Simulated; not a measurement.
# Tl9La3, r2SCAN: a self-consistent calculation at fixed positions

Program: an electronic-structure code (development build), plane waves with its own PAW datasets. The cell is a slab in vacuum. It was generated, and needn't be a real material.

## Input

Lengths are in Å, energies in eV and positions fractional. Keys for the starting density, mixing and convergence are left out.

```yaml
crystal:
  lattice:
    - [4.915859, 0.0, 0.0]
    - [-0.00452, 4.981119, 0.0]
    - [0.0, 0.0, 21.755175]
  atoms:
    - { symbol: Tl, position: [0.553542, 0.558323, 0.163952] }
    - { symbol: Tl, position: [0.530832, 0.516603, 0.399168] }
    - { symbol: Tl, position: [0.477788, 0.506507, 0.611867] }
    - { symbol: Tl, position: [0.94611, 0.473399, 0.050394] }
    - { symbol: Tl, position: [0.933148, 0.495811, 0.275741] }
    - { symbol: Tl, position: [0.04939, 0.463156, 0.521107] }
    - { symbol: Tl, position: [0.543079, 0.923208, 0.045976] }
    - { symbol: Tl, position: [0.417362, 0.993154, 0.27925] }
    - { symbol: Tl, position: [0.513276, 0.968708, 0.506001] }
    - { symbol: La, position: [0.050072, 0.022824, 0.161404] }
    - { symbol: La, position: [0.012707, 0.960915, 0.376586] }
    - { symbol: La, position: [0.010259, 0.970144, 0.619633] }
kpoints:
  mp_grid: { grid: [4, 4, 1], shift: [0.5, 0.0, 0.0] }
magnetization:
  spin_polarized: false
scf:
  occupations: { method: gaussian, width: 0.0426 }
  lower_state_search: "off"
hamiltonian:
  pseudopotentials: { kind: paw }
  xc: r2scan
basis:
  ecutwfc: 500
```

## Result

- Free energy: -121922.6590 eV per cell, -10160.2216 eV per atom (its zero depends on the PAW datasets)
- Energy extrapolated to zero smearing: -121922.6550 eV per cell
- Valence electrons: 150
- k-points at the start of the run: 8
- Spin: not polarised

Electrons near each atom are the smooth valence density's integral over a sphere (radii in Å: Tl 1.40, La 1.40). The spheres may overlap, only waves up to 11 Å⁻¹ are summed, and the values aren't ionic charges.

| Atom | Electrons |
|---|---|
| Tl 1 | 11.34 |
| Tl 2 | 11.29 |
| Tl 3 | 11.35 |
| Tl 4 | 11.26 |
| Tl 5 | 11.33 |
| Tl 6 | 11.33 |
| Tl 7 | 11.25 |
| Tl 8 | 11.38 |
| Tl 9 | 11.29 |
| La 10 | 8.16 |
| La 11 | 8.19 |
| La 12 | 8.14 |

Long-wave Fourier components of the smooth valence density, as its integral over the cell times exp(-iG·r), in electrons:

| h k l | d, Å | Re | Im |
|---|---|---|---|
| 0 0 1 | 21.755 | -28.8 | -50.4 |
| 0 0 2 | 10.878 | 17.7 | -30.0 |
| 0 0 3 | 7.252 | 4.45 | 5.79 |
| 0 0 4 | 5.439 | -1.51 | -23.3 |
| 0 1 0 | 4.981 | -9.48 | 9.96 |
| 1 0 0 | 4.916 | -8.67 | 3.48 |
| 0 1 1 | 4.856 | 7.42 | 1.98 |
| 0 1 -1 | 4.856 | -0.73 | 0.23 |
| 1 0 1 | 4.795 | 8.56 | 10.5 |
| 1 0 -1 | 4.795 | 0.19 | 7.14 |
| 0 1 2 | 4.529 | -0.18 | 6.89 |
| 0 1 -2 | 4.529 | -4.58 | -4.26 |
| 1 0 2 | 4.480 | -2.78 | 3.86 |
| 1 0 -2 | 4.480 | -4.83 | 2.37 |

This state isn't known to be the ground state.
